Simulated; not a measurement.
# PdBa2O6Ca, r2SCAN: a self-consistent calculation at fixed positions

Program: an electronic-structure code (development build), plane waves with its own PAW datasets. The cell is a known structure type with other elements put in, at an estimated volume. It was generated, and needn't be a real material.

## Input

Lengths are in Å, energies in eV and positions fractional. Keys for the starting density, mixing and convergence are left out.

```yaml
crystal:
  lattice:
    - [0.0, 5.86764039, 0.0]
    - [5.86764039, 0.0, 0.0]
    - [2.9338197, 2.9338197, -4.16728765]
  atoms:
    - { symbol: Pd, position: [0.0, 0.0, 0.0] }
    - { symbol: Ba, position: [0.75, 0.25, 0.5] }
    - { symbol: Ba, position: [0.25, 0.75, 0.5] }
    - { symbol: O, position: [0.257, 0.212, 0.0] }
    - { symbol: O, position: [0.212, 0.743, 0.0] }
    - { symbol: O, position: [0.743, 0.788, 0.0] }
    - { symbol: O, position: [0.788, 0.257, 0.0] }
    - { symbol: O, position: [0.231, 0.231, 0.538] }
    - { symbol: O, position: [0.769, 0.769, 0.462] }
    - { symbol: Ca, position: [0.5, 0.5, 0.0] }
kpoints:
  mp_grid: { grid: [4, 4, 4], shift: [0.0, 0.0, 0.5] }
magnetization:
  spin_polarized: false
scf:
  occupations: { method: methfessel_paxton, width: 0.0649 }
  lower_state_search: "off"
hamiltonian:
  pseudopotentials: { kind: paw }
  xc: r2scan
basis:
  ecutwfc: 500
```

## Result

- Free energy: -24152.1042 eV per cell, -2415.2104 eV per atom (its zero depends on the PAW datasets)
- Energy extrapolated to zero smearing: -24152.1032 eV per cell
- Valence electrons: 84
- k-points at the start of the run: 12
- Spin: not polarised

Electrons near each atom are the smooth valence density's integral over a sphere (radii in Å: Pd 1.40, Ba 1.40, O 0.95, Ca 1.40). The spheres may overlap, only waves up to 11 Å⁻¹ are summed, and the values aren't ionic charges.

| Atom | Electrons |
|---|---|
| Pd 1 | 18.21 |
| Ba 2 | 7.36 |
| Ba 3 | 7.36 |
| O 4 | 5.65 |
| O 5 | 5.65 |
| O 6 | 5.65 |
| O 7 | 5.65 |
| O 8 | 5.66 |
| O 9 | 5.66 |
| Ca 10 | 8.90 |

Long-wave Fourier components of the smooth valence density, as its integral over the cell times exp(-iG·r), in electrons:

| h k l | d, Å | Re | Im |
|---|---|---|---|
| 0 1 1 | 4.798 | 10.4 | 0.00 |
| 1 0 1 | 4.798 | 10.4 | 0.00 |
| 0 1 0 | 4.798 | 10.4 | 0.00 |
| 1 0 0 | 4.798 | 10.4 | 0.00 |
| 0 0 1 | 4.167 | 20.8 | 0.00 |
| 1 -1 0 | 4.149 | 20.2 | 0.00 |
| 1 1 1 | 4.149 | 20.2 | 0.00 |
| 1 1 2 | 2.940 | 14.4 | 0.00 |
| 1 -1 1 | 2.940 | 14.4 | 0.00 |
| 1 -1 -1 | 2.940 | 14.4 | 0.00 |
| 1 1 0 | 2.940 | 14.4 | 0.00 |
| 0 2 1 | 2.934 | 15.3 | 0.00 |
| 2 0 1 | 2.934 | 15.3 | 0.00 |
| 0 1 2 | 2.511 | 3.62 | 0.00 |

This state isn't known to be the ground state.
